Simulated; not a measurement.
# Pr2Rb2Cd2S6, PBE: a self-consistent calculation at fixed positions

Program: an electronic-structure code (development build), plane waves with its own PAW datasets. The cell is a known structure type with other elements put in, then strained and with its atoms displaced. It was generated, and needn't be a real material.

## Input

Lengths are in Å, energies in eV and positions fractional. Keys for the starting density, mixing and convergence are left out.

```yaml
crystal:
  lattice:
    - [4.378438, 0.078391, -0.046804]
    - [2.047514, -6.953384, 0.056374]
    - [0.121944, 0.114981, -10.381617]
  atoms:
    - { symbol: Pr, position: [0.006758, 0.993312, 0.009513] }
    - { symbol: Pr, position: [0.985741, 0.991118, 0.504521] }
    - { symbol: Rb, position: [0.759075, 0.517465, 0.764553] }
    - { symbol: Rb, position: [0.255603, 0.482224, 0.255483] }
    - { symbol: Cd, position: [0.466472, 0.064847, 0.739424] }
    - { symbol: Cd, position: [0.539167, 0.90195, 0.254063] }
    - { symbol: S, position: [0.083972, 0.863228, 0.740653] }
    - { symbol: S, position: [0.931583, 0.117939, 0.24252] }
    - { symbol: S, position: [0.398752, 0.241274, 0.934001] }
    - { symbol: S, position: [0.621757, 0.75585, 0.440672] }
    - { symbol: S, position: [0.603074, 0.762248, 0.056473] }
    - { symbol: S, position: [0.366044, 0.241816, 0.550559] }
kpoints:
  mp_grid: { grid: [4, 3, 2], shift: [0.5, 0.0, 0.5] }
magnetization:
  spin_polarized: false
scf:
  occupations: { method: fermi_dirac }
  lower_state_search: "off"
hamiltonian:
  pseudopotentials: { kind: paw }
  xc: pbe
basis:
  ecutwfc: 420
```

## Result

- Free energy: -42339.1192 eV per cell, -3528.2599 eV per atom (its zero depends on the PAW datasets)
- Energy extrapolated to zero smearing: -42338.6098 eV per cell
- Valence electrons: 120
- k-points at the start of the run: 12
- Spin: not polarised

Electrons near each atom are the smooth valence density's integral over a sphere (radii in Å: Pr 1.40, Rb 1.40, Cd 1.40, S 1.32). The spheres may overlap, only waves up to 11 Å⁻¹ are summed, and the values aren't ionic charges.

| Atom | Electrons |
|---|---|
| Pr 1 | 10.49 |
| Pr 2 | 10.50 |
| Rb 3 | 7.47 |
| Rb 4 | 7.46 |
| Cd 5 | 19.02 |
| Cd 6 | 19.16 |
| S 7 | 5.43 |
| S 8 | 5.44 |
| S 9 | 5.39 |
| S 10 | 5.52 |
| S 11 | 5.50 |
| S 12 | 5.40 |

Long-wave Fourier components of the smooth valence density, as its integral over the cell times exp(-iG·r), in electrons:

| h k l | d, Å | Re | Im |
|---|---|---|---|
| 0 0 1 | 10.378 | -1.53 | -0.40 |
| 0 1 0 | 6.988 | 46.8 | 4.73 |
| 0 1 -1 | 5.856 | -17.4 | -1.07 |
| 0 1 1 | 5.738 | 13.9 | 0.98 |
| 0 0 2 | 5.189 | -23.7 | -1.60 |
| 1 0 0 | 4.221 | -19.9 | 0.39 |
| 0 1 -2 | 4.210 | -4.22 | 2.42 |
| 1 1 0 | 4.131 | -19.6 | -1.51 |
| 0 1 2 | 4.123 | -5.79 | -7.20 |
| 1 0 1 | 3.948 | 3.89 | 0.33 |
| 1 0 -1 | 3.873 | -2.44 | 0.29 |
| 1 1 1 | 3.857 | -2.06 | -3.25 |
| 1 1 -1 | 3.820 | 6.23 | -0.24 |
| 0 2 0 | 3.494 | 24.8 | 4.56 |

This state isn't known to be the ground state.
